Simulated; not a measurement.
# N2Bi2Ge6, r2SCAN: a self-consistent calculation at fixed positions

Program: an electronic-structure code (development build), plane waves with its own PAW datasets. The cell is a known structure type with other elements put in, then strained and with its atoms displaced. It was generated, and needn't be a real material.

## Input

Lengths are in Å, energies in eV and positions fractional. Keys for the starting density, mixing and convergence are left out.

```yaml
crystal:
  lattice:
    - [-0.005418, 5.983143, -0.013833]
    - [5.968714, -0.005418, 0.016039]
    - [2.96958, 2.999271, -4.466458]
  atoms:
    - { symbol: "N", position: [0.986161, 0.00531, 0.002862] }
    - { symbol: "N", position: [0.477271, 0.486349, 0.009196] }
    - { symbol: Bi, position: [0.743, 0.244912, 0.519161] }
    - { symbol: Bi, position: [0.261018, 0.762191, 0.493974] }
    - { symbol: Ge, position: [0.686974, 0.185294, 0.000776] }
    - { symbol: Ge, position: [0.173974, 0.305919, 0.995181] }
    - { symbol: Ge, position: [0.317786, 0.810873, 0.004949] }
    - { symbol: Ge, position: [0.825166, 0.694338, 0.987607] }
    - { symbol: Ge, position: [0.253483, 0.248598, 0.493992] }
    - { symbol: Ge, position: [0.751733, 0.758533, 0.498341] }
kpoints:
  mp_grid: { grid: [4, 4, 4], shift: [0.0, 0.5, 0.5] }
magnetization:
  spin_polarized: false
scf:
  occupations: { method: fermi_dirac, width: 0.0257 }
  lower_state_search: "off"
hamiltonian:
  pseudopotentials: { kind: paw }
  xc: r2scan
basis:
  ecutwfc: 500
```

## Result

- Free energy: -51399.0760 eV per cell, -5139.9076 eV per atom (its zero depends on the PAW datasets)
- Energy extrapolated to zero smearing: -51399.0713 eV per cell
- Valence electrons: 124
- k-points at the start of the run: 32
- Spin: not polarised

Electrons near each atom are the smooth valence density's integral over a sphere (radii in Å: N 1.02, Bi 1.40, Ge 1.40). The spheres may overlap, only waves up to 11 Å⁻¹ are summed, and the values aren't ionic charges.

| Atom | Electrons |
|---|---|
| N 1 | 4.90 |
| N 2 | 4.85 |
| Bi 3 | 13.07 |
| Bi 4 | 13.12 |
| Ge 5 | 13.21 |
| Ge 6 | 13.13 |
| Ge 7 | 13.09 |
| Ge 8 | 13.04 |
| Ge 9 | 13.00 |
| Ge 10 | 12.97 |

Long-wave Fourier components of the smooth valence density, as its integral over the cell times exp(-iG·r), in electrons:

| h k l | d, Å | Re | Im |
|---|---|---|---|
| 1 0 1 | 4.982 | -0.14 | 0.87 |
| 0 1 0 | 4.976 | 2.96 | -0.45 |
| 1 0 0 | 4.961 | -0.04 | -0.04 |
| 0 1 1 | 4.951 | 0.23 | -0.90 |
| 0 0 1 | 4.468 | 9.66 | 0.87 |
| 1 -1 0 | 4.229 | 2.43 | 1.31 |
| 1 1 1 | 4.222 | 2.75 | 0.53 |
| 1 -1 1 | 3.082 | -2.48 | 0.94 |
| 1 1 0 | 3.069 | -2.51 | 1.09 |
| 1 1 2 | 3.068 | -2.80 | -4.26 |
| 1 -1 -1 | 3.061 | -3.27 | 1.54 |
| 2 0 1 | 2.991 | 17.2 | -0.03 |
| 0 2 1 | 2.984 | 13.9 | -2.46 |
| 1 0 2 | 2.671 | 1.58 | 1.16 |

This state isn't known to be the ground state.
